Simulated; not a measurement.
# Pt8Sr4Cd16, r2SCAN: a self-consistent calculation at fixed positions

Program: an electronic-structure code (development build), plane waves with its own PAW datasets. The cell is a slab in vacuum. It was generated, and needn't be a real material.

## Input

Lengths are in Å, energies in eV and positions fractional. Keys for the starting density, mixing and convergence are left out.

```yaml
crystal:
  lattice:
    - [4.415488, 0.0, 0.0]
    - [-0.040557, 8.371531, 0.0]
    - [0.0, 0.0, 27.492537]
  atoms:
    - { symbol: Pt, position: [0.04294, 0.251981, 0.21282] }
    - { symbol: Pt, position: [0.125601, 0.261761, 0.509313] }
    - { symbol: Pt, position: [0.437388, 0.237333, 0.072081] }
    - { symbol: Pt, position: [0.582797, 0.217233, 0.364631] }
    - { symbol: Pt, position: [0.034275, 0.708191, 0.046235] }
    - { symbol: Pt, position: [0.021209, 0.726037, 0.352608] }
    - { symbol: Pt, position: [0.495854, 0.750685, 0.199821] }
    - { symbol: Pt, position: [0.499632, 0.769844, 0.482942] }
    - { symbol: Sr, position: [0.025484, 0.989425, 0.135707] }
    - { symbol: Sr, position: [0.055493, 0.956304, 0.430959] }
    - { symbol: Sr, position: [0.587031, 0.48164, 0.285756] }
    - { symbol: Sr, position: [0.593197, 0.493761, 0.583574] }
    - { symbol: Cd, position: [0.050042, 0.840697, 0.257119] }
    - { symbol: Cd, position: [0.130152, 0.836363, 0.534772] }
    - { symbol: Cd, position: [0.534192, 0.090803, 0.242683] }
    - { symbol: Cd, position: [0.563991, 0.077857, 0.533637] }
    - { symbol: Cd, position: [0.984737, 0.146135, 0.013343] }
    - { symbol: Cd, position: [0.063884, 0.155964, 0.306734] }
    - { symbol: Cd, position: [0.455129, 0.900052, 0.037052] }
    - { symbol: Cd, position: [0.553113, 0.884025, 0.333301] }
    - { symbol: Cd, position: [0.48809, 0.344915, 0.166639] }
    - { symbol: Cd, position: [0.620934, 0.312948, 0.458416] }
    - { symbol: Cd, position: [0.037911, 0.577078, 0.179524] }
    - { symbol: Cd, position: [0.108849, 0.615738, 0.468813] }
    - { symbol: Cd, position: [0.58318, 0.667714, 0.106065] }
    - { symbol: Cd, position: [0.556534, 0.632823, 0.40122] }
    - { symbol: Cd, position: [0.091124, 0.392144, 0.095357] }
    - { symbol: Cd, position: [0.094801, 0.376657, 0.386655] }
kpoints:
  mp_grid: { grid: [4, 2, 1], shift: [0.5, 0.0, 0.0] }
magnetization:
  spin_polarized: false
scf:
  occupations: { method: fermi_dirac }
  lower_state_search: "off"
hamiltonian:
  pseudopotentials: { kind: paw }
  xc: r2scan
basis:
  ecutwfc: 500
```

## Result

- Free energy: -246806.0572 eV per cell, -8814.5020 eV per atom (its zero depends on the PAW datasets)
- Energy extrapolated to zero smearing: -246805.8595 eV per cell
- Valence electrons: 504
- k-points at the start of the run: 4
- Spin: not polarised

Electrons near each atom are the smooth valence density's integral over a sphere (radii in Å: Pt 1.40, Sr 1.40, Cd 1.40). The spheres may overlap, only waves up to 11 Å⁻¹ are summed, and the values aren't ionic charges.

| Atom | Electrons |
|---|---|
| Pt 1 | 17.15 |
| Pt 2 | 16.99 |
| Pt 3 | 17.38 |
| Pt 4 | 17.08 |
| Pt 5 | 16.97 |
| Pt 6 | 17.16 |
| Pt 7 | 17.05 |
| Pt 8 | 17.66 |
| Sr 9 | 8.01 |
| Sr 10 | 8.13 |
| Sr 11 | 8.01 |
| Sr 12 | 7.89 |
| Cd 13 | 18.84 |
| Cd 14 | 19.15 |
| Cd 15 | 18.87 |
| Cd 16 | 18.81 |
| Cd 17 | 18.67 |
| Cd 18 | 18.91 |
| Cd 19 | 18.84 |
| Cd 20 | 18.93 |
| Cd 21 | 19.00 |
| Cd 22 | 18.92 |
| Cd 23 | 18.93 |
| Cd 24 | 19.31 |
| Cd 25 | 18.87 |
| Cd 26 | 19.06 |
| Cd 27 | 19.39 |
| Cd 28 | 18.89 |

Long-wave Fourier components of the smooth valence density, as its integral over the cell times exp(-iG·r), in electrons:

| h k l | d, Å | Re | Im |
|---|---|---|---|
| 0 0 1 | 27.492 | -64.4 | -258 |
| 0 0 2 | 13.746 | 66.8 | -24.8 |
| 0 0 3 | 9.164 | -42.6 | -59.1 |
| 0 1 0 | 8.371 | 3.45 | 0.82 |
| 0 1 1 | 8.008 | 0.34 | -3.10 |
| 0 1 -1 | 8.008 | 4.05 | -15.4 |
| 0 1 2 | 7.150 | -6.60 | 19.6 |
| 0 1 -2 | 7.150 | 0.35 | -7.01 |
| 0 0 4 | 6.873 | 39.5 | -39.5 |
| 0 1 3 | 6.181 | 51.1 | 57.0 |
| 0 1 -3 | 6.181 | 38.9 | -61.8 |
| 0 0 5 | 5.498 | -9.75 | -12.4 |
| 0 1 4 | 5.312 | 77.1 | -63.2 |
| 0 1 -4 | 5.312 | 72.9 | 64.7 |

This state isn't known to be the ground state.
